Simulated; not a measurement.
# Te2Yb2, PBE +U: a self-consistent calculation at fixed positions

Program: an electronic-structure code (development build), plane waves with its own PAW datasets. The cell matches entry 1540129 of the Crystallography Open Database, at 1.022 times its volume per atom.

## Input

Lengths are in Å, energies in eV and positions fractional. Keys for the starting density, mixing and convergence are left out.

```yaml
crystal:
  lattice:
    - [0.0, 3.20638565, 3.20638565]
    - [6.41277131, 0.0, 6.41277131]
    - [3.20638565, 3.20638565, 0.0]
  atoms:
    - { symbol: Te, position: [0.0, 0.0, 0.0] }
    - { symbol: Te, position: [0.0, 0.5, 0.0] }
    - { symbol: Yb, position: [0.5, 0.25, 0.5] }
    - { symbol: Yb, position: [0.5, 0.75, 0.5] }
kpoints:
  mp_grid: { grid: [5, 3, 5], shift: [0.5, 0.5, 0.5] }
magnetization:
  spin_polarized: true
scf:
  occupations: { method: gaussian, width: 0.0997 }
hamiltonian:
  pseudopotentials: { kind: paw }
  xc: pbe
  hubbard:
    projectors: all-electron-ortho-atomic
    sites: [{ species: Yb, l: f, u_eff: 5.13 }]
basis:
  ecutwfc: 420
```

## Result

- Free energy: -41555.6538 eV per cell, -10388.9135 eV per atom (its zero depends on the PAW datasets)
- Energy extrapolated to zero smearing: -41555.6538 eV per cell
- Valence electrons: 80
- k-points at the start of the run: 24
- Spin: collinear, with every site's spin moment under 0.01 μB

Electrons near each atom are the smooth valence density's integral over a sphere (radii in Å: Te 1.40, Yb 1.40). The spheres may overlap, only waves up to 11 Å⁻¹ are summed, and the values aren't ionic charges.

| Atom | Electrons |
|---|---|
| Te 1 | 14.24 |
| Te 2 | 14.24 |
| Yb 3 | 22.05 |
| Yb 4 | 22.05 |

Long-wave Fourier components of the smooth valence density, as its integral over the cell times exp(-iG·r), in electrons:

| h k l | d, Å | Re | Im |
|---|---|---|---|
| 0 2 0 | 3.702 | -14.5 | 0.00 |
| 1 2 1 | 3.702 | -14.5 | 0.00 |
| 0 0 1 | 3.702 | -14.5 | 0.00 |
| 1 0 0 | 3.702 | -14.5 | 0.00 |
| 1 0 1 | 3.206 | 54.3 | 0.00 |
| 0 2 1 | 3.206 | 54.3 | 0.00 |
| 1 2 0 | 3.206 | 54.3 | 0.00 |
| 0 2 -1 | 2.267 | 41.1 | 0.00 |
| 1 4 1 | 2.267 | 41.1 | 0.00 |
| 1 -2 0 | 2.267 | 41.1 | 0.00 |
| 1 2 2 | 2.267 | 41.1 | 0.00 |
| 2 2 1 | 2.267 | 41.1 | 0.00 |
| 1 0 -1 | 2.267 | 41.1 | 0.00 |
| 0 4 1 | 1.933 | -11.9 | 0.00 |

This state isn't known to be the ground state.
